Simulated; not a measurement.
# S4Ge2, r2SCAN: a self-consistent calculation at fixed positions

Program: an electronic-structure code (development build), plane waves with its own PAW datasets. The cell is a known structure type with other elements put in, then strained and with its atoms displaced. It was generated, and needn't be a real material.

## Input

Lengths are in Å, energies in eV and positions fractional. Keys for the starting density, mixing and convergence are left out.

```yaml
crystal:
  lattice:
    - [0.006662, 5.29744, -0.010065]
    - [5.352974, 0.006662, 0.021747]
    - [2.662328, 2.660145, -4.327801]
  atoms:
    - { symbol: S, position: [0.357734, 0.325441, 0.795379] }
    - { symbol: S, position: [0.651541, 0.120803, 0.234505] }
    - { symbol: S, position: [0.900445, 0.908768, 0.751078] }
    - { symbol: S, position: [0.127442, 0.62009, 0.235718] }
    - { symbol: Ge, position: [0.01379, 0.988155, 0.004212] }
    - { symbol: Ge, position: [0.773502, 0.235965, 0.481705] }
kpoints:
  mp_grid: { grid: [4, 4, 4], shift: [0.0, 0.0, 0.0] }
magnetization:
  spin_polarized: false
scf:
  occupations: { method: fermi_dirac }
  lower_state_search: "off"
hamiltonian:
  pseudopotentials: { kind: paw }
  xc: r2scan
basis:
  ecutwfc: 500
```

## Result

- Free energy: -12229.6740 eV per cell, -2038.2790 eV per atom (its zero depends on the PAW datasets)
- Energy extrapolated to zero smearing: -12229.6740 eV per cell
- Valence electrons: 52
- k-points at the start of the run: 36
- Spin: not polarised

Electrons near each atom are the smooth valence density's integral over a sphere (radii in Å: S 1.32, Ge 1.40). The spheres may overlap, only waves up to 11 Å⁻¹ are summed, and the values aren't ionic charges.

| Atom | Electrons |
|---|---|
| S 1 | 5.60 |
| S 2 | 5.60 |
| S 3 | 5.77 |
| S 4 | 5.60 |
| Ge 5 | 14.27 |
| Ge 6 | 13.64 |

Long-wave Fourier components of the smooth valence density, as the integral over the cell of the density times exp(-iG·r), in electrons:

| h k l | d, Å | Re | Im |
|---|---|---|---|
| 0 1 0 | 4.571 | 14.0 | -12.0 |
| 0 1 1 | 4.538 | 9.93 | 12.3 |
| 1 0 1 | 4.528 | 11.4 | -13.1 |
| 1 0 0 | 4.512 | 14.3 | 9.83 |
| 0 0 1 | 4.333 | 2.01 | -1.64 |
| 1 1 1 | 3.770 | 0.27 | 0.02 |
| 1 -1 0 | 3.760 | 0.16 | 1.10 |
| 1 -1 1 | 2.852 | 19.6 | 6.51 |
| 1 1 0 | 2.849 | 18.8 | 8.55 |
| 1 1 2 | 2.840 | 17.8 | -8.43 |
| 1 -1 -1 | 2.829 | 17.3 | -13.9 |
| 0 2 1 | 2.676 | 9.49 | 3.21 |
| 2 0 1 | 2.649 | 9.45 | -2.22 |
| 0 1 -1 | 2.551 | 7.99 | 8.19 |

This state isn't known to be the ground state.
